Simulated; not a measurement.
# LuCu5, LDA with spin-orbit coupling: a self-consistent calculation at fixed positions

Program: an electronic-structure code (development build), plane waves with its own PAW datasets. The cell is strained, with displaced atoms. It was generated, and needn't be a real material.

## Input

Lengths are in Å, energies in eV and positions fractional. Keys for the starting density, mixing and convergence are left out.

```yaml
crystal:
  lattice:
    - [-0.099508, 3.541798, 3.575205]
    - [3.454347, -0.071404, 3.547102]
    - [3.388352, 3.4477, -0.005409]
  atoms:
    - { symbol: Lu, position: [0.046653, 0.984098, 0.988468] }
    - { symbol: Cu, position: [0.632297, 0.596659, 0.605561] }
    - { symbol: Cu, position: [0.105959, 0.637092, 0.653608] }
    - { symbol: Cu, position: [0.654673, 0.60406, 0.123043] }
    - { symbol: Cu, position: [0.634544, 0.111583, 0.620877] }
    - { symbol: Cu, position: [0.244861, 0.276997, 0.233032] }
kpoints:
  mp_grid: { grid: [4, 5, 5], shift: [0.0, 0.0, 0.5] }
magnetization:
  noncollinear: true
  spin_orbit: true
scf:
  occupations: { method: cold, width: 0.041 }
hamiltonian:
  pseudopotentials: { kind: paw_fr }
  xc: lda
basis:
  ecutwfc: 420
```

## Result

- Free energy: -47290.1323 eV per cell, -7881.6887 eV per atom (its zero depends on the PAW datasets)
- Energy extrapolated to zero smearing: -47290.1324 eV per cell
- Valence electrons: 120
- k-points at the start of the run: 51
- Spin: spinor wavefunctions, with every site's spin moment under 0.01 μB

Electrons near each atom are the smooth valence density's integral over a sphere (radii in Å: Lu 1.40, Cu 1.40). The spheres may overlap, only waves up to 11 Å⁻¹ are summed, and the values aren't ionic charges.

| Atom | Electrons |
|---|---|
| Lu 1 | 22.90 |
| Cu 2 | 18.78 |
| Cu 3 | 18.79 |
| Cu 4 | 18.82 |
| Cu 5 | 18.75 |
| Cu 6 | 18.33 |

Long-wave Fourier components of the smooth valence density, as the integral over the cell of the density times exp(-iG·r), in electrons:

| h k l | d, Å | Re | Im |
|---|---|---|---|
| 1 0 0 | 4.152 | 1.47 | 5.60 |
| 0 1 0 | 4.108 | -7.43 | 7.02 |
| 0 0 1 | 4.005 | -0.71 | 8.46 |
| 1 1 1 | 3.996 | -7.41 | -4.96 |
| 1 1 0 | 3.564 | 3.10 | -1.34 |
| 1 0 1 | 3.527 | 7.12 | -6.47 |
| 0 1 1 | 3.468 | -0.47 | 5.11 |
| 1 -1 0 | 2.534 | 26.6 | -11.0 |
| 2 1 1 | 2.515 | 27.2 | -11.8 |
| 0 1 -1 | 2.499 | 28.0 | -3.43 |
| 1 0 -1 | 2.497 | 28.0 | -11.0 |
| 1 2 1 | 2.474 | 28.9 | -11.8 |
| 1 1 2 | 2.417 | 28.0 | -7.15 |
| 2 1 0 | 2.160 | 29.4 | 22.6 |

This state isn't known to be the ground state.
